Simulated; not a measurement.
# Li2Ca4C6H2, a composed functional: a self-consistent calculation at fixed positions

Program: an electronic-structure code (development build), plane waves with its own PAW datasets. The cell is a crystal's, with a point defect. It was generated, and needn't be a real material.

## Input

Lengths are in Å, energies in eV and positions fractional. Keys for the starting density, mixing and convergence are left out.

```yaml
crystal:
  lattice:
    - [6.630039, 0.050141, 0.022899]
    - [0.050141, 7.051796, -0.061305]
    - [0.012591, -0.033707, 3.597904]
  atoms:
    - { symbol: Li, position: [0.173045, 0.684161, 0.475144] }
    - { symbol: Ca, position: [0.327421, 0.196346, 0.453586] }
    - { symbol: Ca, position: [0.814625, 0.323187, 0.463997] }
    - { symbol: Ca, position: [0.685608, 0.813098, 0.518069] }
    - { symbol: C, position: [0.646037, 0.136797, 0.991087] }
    - { symbol: C, position: [0.859128, 0.627697, 0.025247] }
    - { symbol: C, position: [0.37482, 0.869188, 0.02814] }
    - { symbol: C, position: [0.150266, 0.364454, 0.943569] }
    - { symbol: C, position: [0.014069, 0.494806, 0.015072] }
    - { symbol: C, position: [0.479292, 0.001304, 0.949124] }
    - { symbol: Ca, position: [0.991335, 0.009264, 0.944393] }
    - { symbol: Li, position: [0.516352, 0.485497, 0.986924] }
    - { symbol: H, position: [0.003945, 0.999568, 0.513099] }
    - { symbol: H, position: [0.508042, 0.482677, 0.467989] }
kpoints:
  mp_grid: { grid: [3, 3, 5], shift: [0.5, 0.5, 0.0] }
magnetization:
  spin_polarized: false
scf:
  occupations: { method: gaussian, width: 0.1824 }
  lower_state_search: "off"
hamiltonian:
  pseudopotentials: { kind: paw }
  xc: { exchange: { rpbe: 0.78, pbe: 0.22 }, correlation: pbesol }
total_charge: 2
basis:
  ecutwfc: 420
```

## Result

- Free energy: -9268.0341 eV per cell, -662.0024 eV per atom (its zero depends on the PAW datasets)
- Energy extrapolated to zero smearing: -9267.9741 eV per cell
- Valence electrons: 70
- k-points at the start of the run: 23
- Spin: not polarised

Electrons near each atom are the smooth valence density's integral over a sphere (radii in Å: Li 1.40, Ca 1.40, C 1.06, H 0.66). The spheres may overlap, only waves up to 11 Å⁻¹ are summed, and the values aren't ionic charges.

| Atom | Electrons |
|---|---|
| Li 1 | 2.45 |
| Ca 2 | 8.59 |
| Ca 3 | 8.58 |
| Ca 4 | 8.52 |
| C 5 | 3.83 |
| C 6 | 3.95 |
| C 7 | 4.29 |
| C 8 | 4.13 |
| C 9 | 4.58 |
| C 10 | 4.73 |
| Ca 11 | 8.86 |
| Li 12 | 2.82 |
| H 13 | 0.81 |
| H 14 | 0.66 |

Long-wave Fourier components of the smooth valence density, as its integral over the cell times exp(-iG·r), in electrons:

| h k l | d, Å | Re | Im |
|---|---|---|---|
| 0 1 0 | 7.050 | 7.28 | -6.83 |
| 1 0 0 | 6.629 | 2.78 | 6.06 |
| 1 1 0 | 4.866 | -9.01 | -3.17 |
| 1 -1 0 | 4.794 | 0.53 | -0.30 |
| 0 0 1 | 3.597 | 1.92 | 0.08 |
| 0 2 0 | 3.525 | -0.54 | 4.13 |
| 2 0 0 | 3.315 | -0.62 | 4.03 |
| 0 1 -1 | 3.228 | 4.39 | -0.11 |
| 0 1 1 | 3.181 | 1.19 | 5.77 |
| 1 0 1 | 3.171 | 4.58 | -2.41 |
| 1 0 -1 | 3.152 | 5.75 | -5.26 |
| 1 2 0 | 3.132 | 1.08 | -1.93 |
| 1 -2 0 | 3.094 | 10.5 | -1.56 |
| 2 1 0 | 3.017 | 10.1 | 2.82 |

This state isn't known to be the ground state.
